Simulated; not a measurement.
# Ni4S4Tl2, PBE: a self-consistent calculation at fixed positions

Program: an electronic-structure code (development build), plane waves with its own PAW datasets. The cell is a slab in vacuum. It was generated, and needn't be a real material.

## Input

Lengths are in Å, energies in eV and positions fractional. Keys for the starting density, mixing and convergence are left out.

```yaml
crystal:
  lattice:
    - [8.921897, 0.0, 0.0]
    - [-0.939057, -3.737108, 0.0]
    - [0.0, 0.0, 22.0380581]
  atoms:
    - { symbol: Ni, position: [0.610273, 0.828724, 0.42120713] }
    - { symbol: Ni, position: [0.908166, 0.937208, 0.54415795] }
    - { symbol: Ni, position: [0.779924, 0.417726, 0.49433439] }
    - { symbol: Ni, position: [0.02917, 0.523389, 0.61430359] }
    - { symbol: S, position: [0.327812, 0.686787, 0.39682431] }
    - { symbol: S, position: [0.636297, 0.795584, 0.53703719] }
    - { symbol: S, position: [0.739479, 0.344835, 0.38569642] }
    - { symbol: S, position: [0.00012, 0.492935, 0.52234007] }
    - { symbol: Tl, position: [0.056231, 0.034335, 0.39845156] }
    - { symbol: Tl, position: [0.338199, 0.095656, 0.52815185] }
kpoints:
  mp_grid: { grid: [2, 5, 1], shift: [0.5, 0.5, 0.0] }
magnetization:
  spin_polarized: false
scf:
  occupations: { method: fermi_dirac }
  lower_state_search: "off"
hamiltonian:
  pseudopotentials: { kind: paw }
  xc: pbe
efield:
  axis: 3
  dipole_correction: true
  amplitude: -0.183
basis:
  ecutwfc: 420
```

## Result

- Free energy: -49853.6398 eV per cell, -4985.3640 eV per atom (its zero depends on the PAW datasets)
- Energy extrapolated to zero smearing: -49853.4393 eV per cell
- Valence electrons: 122
- k-points at the start of the run: 5
- Spin: not polarised

Electrons near each atom are the smooth valence density's integral over a sphere (radii in Å: Ni 1.38, S 1.32, Tl 1.40). The spheres may overlap, only waves up to 11 Å⁻¹ are summed, and the values aren't ionic charges.

| Atom | Electrons |
|---|---|
| Ni 1 | 17.34 |
| Ni 2 | 18.00 |
| Ni 3 | 17.92 |
| Ni 4 | 17.44 |
| S 5 | 5.05 |
| S 6 | 5.23 |
| S 7 | 5.21 |
| S 8 | 5.97 |
| Tl 9 | 11.13 |
| Tl 10 | 11.11 |

Long-wave Fourier components of the smooth valence density, as its integral over the cell times exp(-iG·r), in electrons:

| h k l | d, Å | Re | Im |
|---|---|---|---|
| 0 0 1 | 22.038 | -108 | -3.12 |
| 0 0 2 | 11.019 | 72.3 | 3.68 |
| 1 0 0 | 8.653 | 25.1 | 24.9 |
| 1 0 1 | 8.054 | -16.2 | -8.96 |
| 1 0 -1 | 8.054 | -24.7 | -39.7 |
| 0 0 3 | 7.346 | -30.4 | -0.62 |
| 1 0 2 | 6.805 | 2.31 | -2.41 |
| 1 0 -2 | 6.805 | 15.9 | 47.7 |
| 1 0 3 | 5.600 | 9.47 | 6.38 |
| 1 0 -3 | 5.600 | -4.08 | -45.8 |
| 0 0 4 | 5.510 | -1.49 | -5.32 |
| 1 0 4 | 4.647 | -13.4 | -4.00 |
| 1 0 -4 | 4.647 | -4.30 | 35.1 |
| 0 0 5 | 4.408 | 14.9 | 12.4 |

This state isn't known to be the ground state.
